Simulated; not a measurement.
# Rh5Ga4Y2, a composed functional: a self-consistent calculation at fixed positions

Program: an electronic-structure code (development build), plane waves with its own PAW datasets. The cell is a known structure type with other elements put in, at an estimated volume. It was generated, and needn't be a real material.

## Input

Lengths are in Å, energies in eV and positions fractional. Keys for the starting density, mixing and convergence are left out.

```yaml
crystal:
  lattice:
    - [-5.81099172, 0.0, 0.0]
    - [2.90549536, 0.0, 5.94483847]
    - [2.90549536, 5.24491729, 0.0]
  atoms:
    - { symbol: Rh, position: [0.5, 0.0, 0.0] }
    - { symbol: Ga, position: [0.468, 0.26, 0.676] }
    - { symbol: Ga, position: [0.792, 0.26, 0.324] }
    - { symbol: Ga, position: [0.532, 0.74, 0.324] }
    - { symbol: Ga, position: [0.208, 0.74, 0.676] }
    - { symbol: Rh, position: [0.25, 0.5, 0.5] }
    - { symbol: Rh, position: [0.75, 0.5, 0.5] }
    - { symbol: "Y", position: [0.14271, 0.28542, 0.0] }
    - { symbol: "Y", position: [0.85729, 0.71458, 0.0] }
    - { symbol: Rh, position: [0.0, 0.0, 0.5] }
    - { symbol: Rh, position: [0.5, 0.0, 0.5] }
kpoints:
  mp_grid: { grid: [4, 3, 4], shift: [0.0, 0.0, 0.5] }
magnetization:
  spin_polarized: false
scf:
  occupations: { method: fermi_dirac, width: 0.0507 }
  lower_state_search: "off"
hamiltonian:
  pseudopotentials: { kind: paw }
  xc:
    exchange: { pbe: { weight: 1.0, kappa: 0.702, mu: 0.111 } }
    correlation: { pbe: { weight: 1.0, beta: 0.0604 } }
basis:
  ecutwfc: 420
```

## Result

- Free energy: -54106.9569 eV per cell, -4918.8143 eV per atom (its zero depends on the PAW datasets)
- Energy extrapolated to zero smearing: -54106.9332 eV per cell
- Valence electrons: 159
- k-points at the start of the run: 16
- Spin: not polarised

Electrons near each atom are the smooth valence density's integral over a sphere (radii in Å: Rh 1.40, Ga 1.40, Y 1.40). The spheres may overlap, only waves up to 11 Å⁻¹ are summed, and the values aren't ionic charges.

| Atom | Electrons |
|---|---|
| Rh 1 | 16.65 |
| Ga 2 | 13.24 |
| Ga 3 | 13.24 |
| Ga 4 | 13.24 |
| Ga 5 | 13.24 |
| Rh 6 | 16.87 |
| Rh 7 | 16.87 |
| Y 8 | 8.70 |
| Y 9 | 8.70 |
| Rh 10 | 16.60 |
| Rh 11 | 16.60 |

Long-wave Fourier components of the smooth valence density, as its integral over the cell times exp(-iG·r), in electrons:

| h k l | d, Å | Re | Im |
|---|---|---|---|
| 0 1 0 | 5.945 | 8.24 | 0.00 |
| 0 0 1 | 5.245 | -47.4 | 0.00 |
| 1 0 0 | 4.674 | -20.1 | 0.00 |
| 1 0 -1 | 4.674 | -20.1 | 0.00 |
| 1 -1 0 | 4.674 | -20.1 | 0.00 |
| 1 -1 -1 | 4.674 | -20.1 | 0.00 |
| 0 1 1 | 3.933 | 11.1 | 0.00 |
| 0 1 -1 | 3.933 | 11.1 | 0.00 |
| 1 1 0 | 3.126 | -5.80 | 0.00 |
| 1 -2 -1 | 3.126 | -5.80 | 0.00 |
| 1 1 -1 | 3.126 | -5.80 | 0.00 |
| 1 -2 0 | 3.126 | -5.80 | 0.00 |
| 0 2 0 | 2.972 | 7.96 | 0.00 |
| 2 -1 -1 | 2.905 | 14.3 | 0.00 |

This state isn't known to be the ground state.
